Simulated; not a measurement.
# SmS2Cs, r2SCAN: a self-consistent calculation at fixed positions

Program: an electronic-structure code (development build), plane waves with its own PAW datasets. The cell is a known structure type with other elements put in, then strained and with its atoms displaced. It was generated, and needn't be a real material.

## Input

Lengths are in Å, energies in eV and positions fractional. Keys for the starting density, mixing and convergence are left out.

```yaml
crystal:
  lattice:
    - [2.027351, 3.510424, -0.001591]
    - [-2.051433, 3.524328, -0.004558]
    - [0.013489, -2.351452, 7.489796]
  atoms:
    - { symbol: Sm, position: [0.483974, 0.504881, 0.495078] }
    - { symbol: S, position: [0.220098, 0.231429, 0.69654] }
    - { symbol: S, position: [0.763804, 0.762216, 0.30872] }
    - { symbol: Cs, position: [0.009188, 0.996243, 0.999435] }
kpoints:
  mp_grid: { grid: [5, 5, 3], shift: [0.5, 0.5, 0.5] }
magnetization:
  spin_polarized: false
scf:
  occupations: { method: fermi_dirac }
  lower_state_search: standard
hamiltonian:
  pseudopotentials: { kind: paw }
  xc: r2scan
basis:
  ecutwfc: 500
```

## Result

- Free energy: -15758.3862 eV per cell, -3939.5965 eV per atom (its zero depends on the PAW datasets)
- Energy extrapolated to zero smearing: -15758.2743 eV per cell
- Valence electrons: 37
- k-points at the start of the run: 38
- Spin: not polarised

Electrons near each atom are the smooth valence density's integral over a sphere (radii in Å: Sm 1.40, S 1.32, Cs 1.40). The spheres may overlap, only waves up to 11 Å⁻¹ are summed, and the values aren't ionic charges.

| Atom | Electrons |
|---|---|
| Sm 1 | 13.67 |
| S 2 | 5.43 |
| S 3 | 5.47 |
| Cs 4 | 6.75 |

Long-wave Fourier components of the smooth valence density, as its integral over the cell times exp(-iG·r), in electrons:

| h k l | d, Å | Re | Im |
|---|---|---|---|
| 0 0 1 | 7.488 | -10.5 | -0.33 |
| 0 0 2 | 3.744 | 9.01 | 0.86 |
| 0 1 0 | 3.495 | -5.21 | 0.41 |
| 1 0 0 | 3.476 | -4.88 | -1.16 |
| 1 1 -1 | 3.476 | -5.06 | -0.46 |
| 0 1 -1 | 3.377 | 6.97 | -0.75 |
| 1 0 -1 | 3.357 | 6.87 | 0.02 |
| 1 1 0 | 3.355 | 6.92 | 0.10 |
| 0 1 1 | 2.991 | 16.5 | 0.10 |
| 1 1 -2 | 2.983 | 16.3 | 0.46 |
| 1 0 1 | 2.982 | 16.2 | 1.12 |
| 0 1 -2 | 2.783 | -2.78 | 0.93 |
| 1 0 -2 | 2.769 | -2.98 | -0.26 |
| 1 1 1 | 2.767 | -2.88 | -0.74 |

This state isn't known to be the ground state.
